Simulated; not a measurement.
# Os2O2I2, r2SCAN: a self-consistent calculation at fixed positions

Program: an electronic-structure code (development build), plane waves with its own PAW datasets. The cell is a known structure type with other elements put in, then strained and with its atoms displaced. It was generated, and needn't be a real material.

## Input

Lengths are in Å, energies in eV and positions fractional. Keys for the starting density, mixing and convergence are left out.

```yaml
crystal:
  lattice:
    - [3.759155, -0.000491, 0.001684]
    - [-0.000491, 3.759452, -0.005384]
    - [0.003775, -0.012072, 8.429455]
  atoms:
    - { symbol: Os, position: [0.020237, 0.510848, 0.093397] }
    - { symbol: Os, position: [0.51, 0.992249, 0.878851] }
    - { symbol: O, position: [0.034264, 0.033493, 0.026376] }
    - { symbol: O, position: [0.48966, 0.442467, 0.993112] }
    - { symbol: I, position: [0.012762, 0.543856, 0.645252] }
    - { symbol: I, position: [0.521576, 0.02088, 0.317714] }
kpoints:
  mp_grid: { grid: [5, 5, 2], shift: [0.5, 0.5, 0.5] }
magnetization:
  spin_polarized: false
scf:
  occupations: { method: fermi_dirac }
  lower_state_search: "off"
hamiltonian:
  pseudopotentials: { kind: paw }
  xc: r2scan
basis:
  ecutwfc: 500
```

## Result

- Free energy: -38978.7589 eV per cell, -6496.4598 eV per atom (its zero depends on the PAW datasets)
- Energy extrapolated to zero smearing: -38978.6348 eV per cell
- Valence electrons: 78
- k-points at the start of the run: 25
- Spin: not polarised

Electrons near each atom are the smooth valence density's integral over a sphere (radii in Å: Os 1.40, O 0.95, I 1.40). The spheres may overlap, only waves up to 11 Å⁻¹ are summed, and the values aren't ionic charges.

| Atom | Electrons |
|---|---|
| Os 1 | 15.03 |
| Os 2 | 14.59 |
| O 3 | 5.79 |
| O 4 | 5.78 |
| I 5 | 15.01 |
| I 6 | 15.02 |

Long-wave Fourier components of the smooth valence density, as its integral over the cell times exp(-iG·r), in electrons:

| h k l | d, Å | Re | Im |
|---|---|---|---|
| 0 0 1 | 8.429 | 18.1 | -0.60 |
| 0 0 2 | 4.215 | 3.32 | -3.05 |
| 0 1 0 | 3.759 | 0.59 | 0.18 |
| 1 0 0 | 3.759 | -0.06 | -1.43 |
| 0 1 -1 | 3.437 | 4.85 | 4.06 |
| 1 0 1 | 3.434 | -0.56 | 3.44 |
| 1 0 -1 | 3.432 | -2.12 | -7.42 |
| 0 1 1 | 3.430 | -2.73 | -10.0 |
| 0 0 3 | 2.810 | 18.7 | 3.26 |
| 0 1 -2 | 2.809 | -10.1 | -32.1 |
| 1 0 2 | 2.807 | 2.82 | -36.0 |
| 1 0 -2 | 2.804 | 9.76 | 31.7 |
| 0 1 2 | 2.801 | -3.33 | 28.4 |
| 1 -1 0 | 2.659 | -26.0 | -1.55 |

This state isn't known to be the ground state.
